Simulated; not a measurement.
# NiSbDy, PBE: a self-consistent calculation at fixed positions

Program: an electronic-structure code (development build), plane waves with its own PAW datasets. The cell matches entry 1524279 of the Crystallography Open Database, at 1.039 times its volume per atom.

## Input

Lengths are in Å, energies in eV and positions fractional. Keys for the starting density, mixing and convergence are left out.

```yaml
crystal:
  lattice:
    - [0.0, 3.194831, 3.194831]
    - [3.194831, 0.0, 3.194831]
    - [3.194831, 3.194831, 0.0]
  atoms:
    - { symbol: Ni, position: [0.25, 0.25, 0.25] }
    - { symbol: Sb, position: [0.0, 0.0, 0.0] }
    - { symbol: Dy, position: [0.5, 0.5, 0.5] }
kpoints:
  mp_grid: { grid: [5, 5, 5], shift: [0.0, 0.0, 0.0] }
magnetization:
  spin_polarized: false
scf:
  occupations: { method: fermi_dirac }
  lower_state_search: "off"
hamiltonian:
  pseudopotentials: { kind: paw }
  xc: pbe
basis:
  ecutwfc: 420
```

## Result

- Free energy: -22928.2902 eV per cell, -7642.7634 eV per atom (its zero depends on the PAW datasets)
- Energy extrapolated to zero smearing: -22927.8866 eV per cell
- Valence electrons: 53
- k-points at the start of the run: 10
- Spin: not polarised

Electrons near each atom are the smooth valence density's integral over a sphere (radii in Å: Ni 1.38, Sb 1.40, Dy 1.40). The spheres may overlap, only waves up to 11 Å⁻¹ are summed, and the values aren't ionic charges.

| Atom | Electrons |
|---|---|
| Ni 1 | 17.68 |
| Sb 2 | 13.23 |
| Dy 3 | 17.99 |

Long-wave Fourier components of the smooth valence density, as its integral over the cell times exp(-iG·r), in electrons:

| h k l | d, Å | Re | Im |
|---|---|---|---|
| 0 0 1 | 3.689 | -4.05 | -14.9 |
| 0 1 0 | 3.689 | -4.05 | -14.9 |
| 1 0 0 | 3.689 | -4.05 | -14.9 |
| 1 1 1 | 3.689 | -4.05 | 14.9 |
| 0 1 1 | 3.195 | 8.51 | 0.00 |
| 1 0 1 | 3.195 | 8.51 | 0.00 |
| 1 1 0 | 3.195 | 8.51 | 0.00 |
| 0 1 -1 | 2.259 | 28.1 | 0.00 |
| 1 0 -1 | 2.259 | 28.1 | 0.00 |
| 1 1 2 | 2.259 | 28.1 | 0.00 |
| 1 2 1 | 2.259 | 28.1 | 0.00 |
| 1 -1 0 | 2.259 | 28.1 | 0.00 |
| 2 1 1 | 2.259 | 28.1 | 0.00 |
| 0 1 2 | 1.927 | -2.70 | 10.1 |

This state isn't known to be the ground state.
